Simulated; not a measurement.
# O8Cu4K4, PBE +U: a self-consistent calculation at fixed positions

Program: an electronic-structure code (development build), plane waves with its own PAW datasets. The cell is a known structure type with other elements put in, at an estimated volume. It was generated, and needn't be a real material.

## Input

Lengths are in Å, energies in eV and positions fractional. Keys for the starting density, mixing and convergence are left out.

```yaml
crystal:
  lattice:
    - [3.64432768, 0.0, -3.96264539]
    - [1.82216384, -8.32471768, 0.0]
    - [3.64432768, 0.0, 3.96264539]
  atoms:
    - { symbol: O, position: [0.346, 0.116, 0.596] }
    - { symbol: O, position: [0.846, 0.116, 0.096] }
    - { symbol: O, position: [0.154, 0.884, 0.904] }
    - { symbol: O, position: [0.654, 0.884, 0.404] }
    - { symbol: O, position: [0.4655, 0.638, 0.7155] }
    - { symbol: O, position: [0.9655, 0.638, 0.2155] }
    - { symbol: O, position: [0.0345, 0.362, 0.7845] }
    - { symbol: O, position: [0.5345, 0.362, 0.2845] }
    - { symbol: Cu, position: [0.406, 0.876, 0.656], spin: 1.0 }
    - { symbol: Cu, position: [0.906, 0.876, 0.156], spin: -1.0 }
    - { symbol: Cu, position: [0.094, 0.124, 0.844], spin: 1.0 }
    - { symbol: Cu, position: [0.594, 0.124, 0.344], spin: -1.0 }
    - { symbol: K, position: [0.035, 0.36, 0.285] }
    - { symbol: K, position: [0.535, 0.36, 0.785] }
    - { symbol: K, position: [0.465, 0.64, 0.215] }
    - { symbol: K, position: [0.965, 0.64, 0.715] }
kpoints:
  mp_grid: { grid: [4, 2, 4], shift: [0.5, 0.5, 0.5] }
magnetization:
  spin_polarized: true
scf:
  occupations: { method: fermi_dirac }
hamiltonian:
  pseudopotentials: { kind: paw }
  xc: pbe
  hubbard:
    projectors: all-electron-ortho-atomic
    sites: [{ species: Cu, l: d, u_eff: 1.11 }]
basis:
  ecutwfc: 420
```

## Result

- Free energy: -37181.0527 eV per cell, -2323.8158 eV per atom (its zero depends on the PAW datasets)
- Energy extrapolated to zero smearing: -37180.8398 eV per cell
- Valence electrons: 160
- k-points at the start of the run: 16
- Spin: collinear
- Total spin moment of the cell: about -2.2 μB

Electrons near each atom are the smooth valence density's integral over a sphere (radii in Å: O 0.95, Cu 1.40, K 1.40). The spheres may overlap, only waves up to 11 Å⁻¹ are summed, and the values aren't ionic charges. The spin moments are the program's own, from other spheres that don't overlap.

| Atom | Electrons | Spin moment, μB |
|---|---|---|
| O 1 | 5.55 | -0.03 |
| O 2 | 5.55 | -0.03 |
| O 3 | 5.55 | -0.03 |
| O 4 | 5.55 | -0.03 |
| O 5 | 5.48 | -0.37 |
| O 6 | 5.48 | -0.37 |
| O 7 | 5.48 | -0.37 |
| O 8 | 5.48 | -0.37 |
| Cu 9 | 18.76 | -0.07 |
| Cu 10 | 18.76 | -0.07 |
| Cu 11 | 18.76 | -0.07 |
| Cu 12 | 18.76 | -0.07 |
| K 13 | 7.99 | -0.01 |
| K 14 | 7.99 | -0.01 |
| K 15 | 7.99 | -0.01 |
| K 16 | 7.99 | -0.01 |

Long-wave Fourier components of the smooth valence density, as its integral over the cell times exp(-iG·r), in electrons:

| h k l | d, Å | Re | Im |
|---|---|---|---|
| 0 1 0 | 8.325 | 33.0 | 0.00 |
| 0 2 0 | 4.162 | -5.17 | 0.00 |
| 1 1 -1 | 3.578 | -27.2 | 0.00 |
| 1 -1 -1 | 3.578 | 27.2 | 0.00 |
| 1 0 1 | 3.560 | 73.5 | 0.00 |
| 1 1 1 | 3.560 | 73.5 | 0.00 |
| 1 2 1 | 3.046 | 33.4 | 0.00 |
| 1 -1 1 | 3.046 | 33.4 | 0.00 |
| 1 2 -1 | 2.870 | -41.2 | 0.00 |
| 1 -2 -1 | 2.870 | 41.2 | 0.00 |
| 0 3 0 | 2.775 | -17.1 | 0.00 |
| 0 0 2 | 2.648 | -45.8 | 0.00 |
| 0 1 2 | 2.648 | 45.8 | 0.00 |
| 2 0 0 | 2.648 | 45.8 | 0.00 |

This state isn't known to be the ground state.
